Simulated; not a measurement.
# FeO3Ba, a composed functional: a self-consistent calculation at fixed positions

Program: an electronic-structure code (development build), plane waves with its own PAW datasets. The cell is strained, with displaced atoms. It was generated, and needn't be a real material.

## Input

Lengths are in Å, energies in eV and positions fractional. Keys for the starting density, mixing and convergence are left out.

```yaml
crystal:
  lattice:
    - [4.038599, 0.004029, -0.031344]
    - [0.004029, 4.0713, -0.023493]
    - [-0.031344, -0.023493, 4.084464]
  atoms:
    - { symbol: Fe, position: [0.509341, 0.512213, 0.487015], spin: 4.0 }
    - { symbol: O, position: [0.503479, 0.480072, 0.99909], spin: 0.0 }
    - { symbol: O, position: [0.994852, 0.514611, 0.518727], spin: 0.0 }
    - { symbol: O, position: [0.509627, 0.022675, 0.478536], spin: 0.0 }
    - { symbol: Ba, position: [0.006092, 0.004583, 0.004319], spin: 0.0 }
kpoints:
  mp_grid: { grid: [3, 3, 3], shift: [0, 0, 0] }
magnetization:
  spin_polarized: true
scf:
  occupations: { method: methfessel_paxton, width: 0.0498 }
hamiltonian:
  pseudopotentials: { kind: paw }
  xc: { preset: r2scan0, exx: 0.346 }
basis:
  ecutwfc: 500
```

## Result

The hybrid ran on the mesh above. Its free energy and density were then corrected to a 5×5×5 mesh, by adding the change that an r2SCAN run showed between the two meshes.

- Free energy: -12154.4337 eV per cell, -2430.8867 eV per atom (its zero depends on the PAW datasets)
- Valence electrons: 44
- k-points at the start of the run: 14
- Spin: collinear
- Total spin moment of the cell: about 4.1 μB

Electrons near each atom are the smooth valence density's integral over a sphere (radii in Å: Fe 1.40, O 0.95, Ba 1.40). The spheres may overlap, only waves up to 11 Å⁻¹ are summed, and the values aren't ionic charges. The spin moments are the program's own, from other spheres that don't overlap.

| Atom | Electrons | Spin moment, μB |
|---|---|---|
| Fe 1 | 15.52 | 3.96 |
| O 2 | 5.66 | -0.09 |
| O 3 | 5.68 | -0.07 |
| O 4 | 5.67 | -0.09 |
| Ba 5 | 7.37 | 0.00 |

Long-wave Fourier components of the smooth valence density, as the integral over the cell of the density times exp(-iG·r), in electrons:

| h k l | d, Å | Re | Im |
|---|---|---|---|
| 0 0 1 | 4.084 | -12.4 | -1.24 |
| 0 1 0 | 4.071 | -12.5 | -0.12 |
| 1 0 0 | 4.038 | -12.5 | 1.15 |
| 0 1 -1 | 2.900 | 9.60 | -0.91 |
| 1 0 -1 | 2.894 | 9.39 | -2.97 |
| 1 1 0 | 2.870 | 9.41 | -0.06 |
| 0 1 1 | 2.867 | 9.37 | -1.56 |
| 1 -1 0 | 2.864 | 9.42 | -1.41 |
| 1 0 1 | 2.850 | 9.37 | 0.81 |
| 1 1 -1 | 2.369 | 3.59 | 1.33 |
| 1 -1 -1 | 2.348 | 3.36 | 0.78 |
| 1 -1 1 | 2.342 | 3.40 | -0.70 |
| 1 1 1 | 2.327 | 3.31 | -0.16 |
| 0 0 2 | 2.042 | 18.5 | 1.45 |

This state isn't known to be the ground state. The atoms' spin moments are those before the correction to the finer mesh. A hybrid can settle in a wrong state on a partly filled d or f shell, so these values are doubtful.
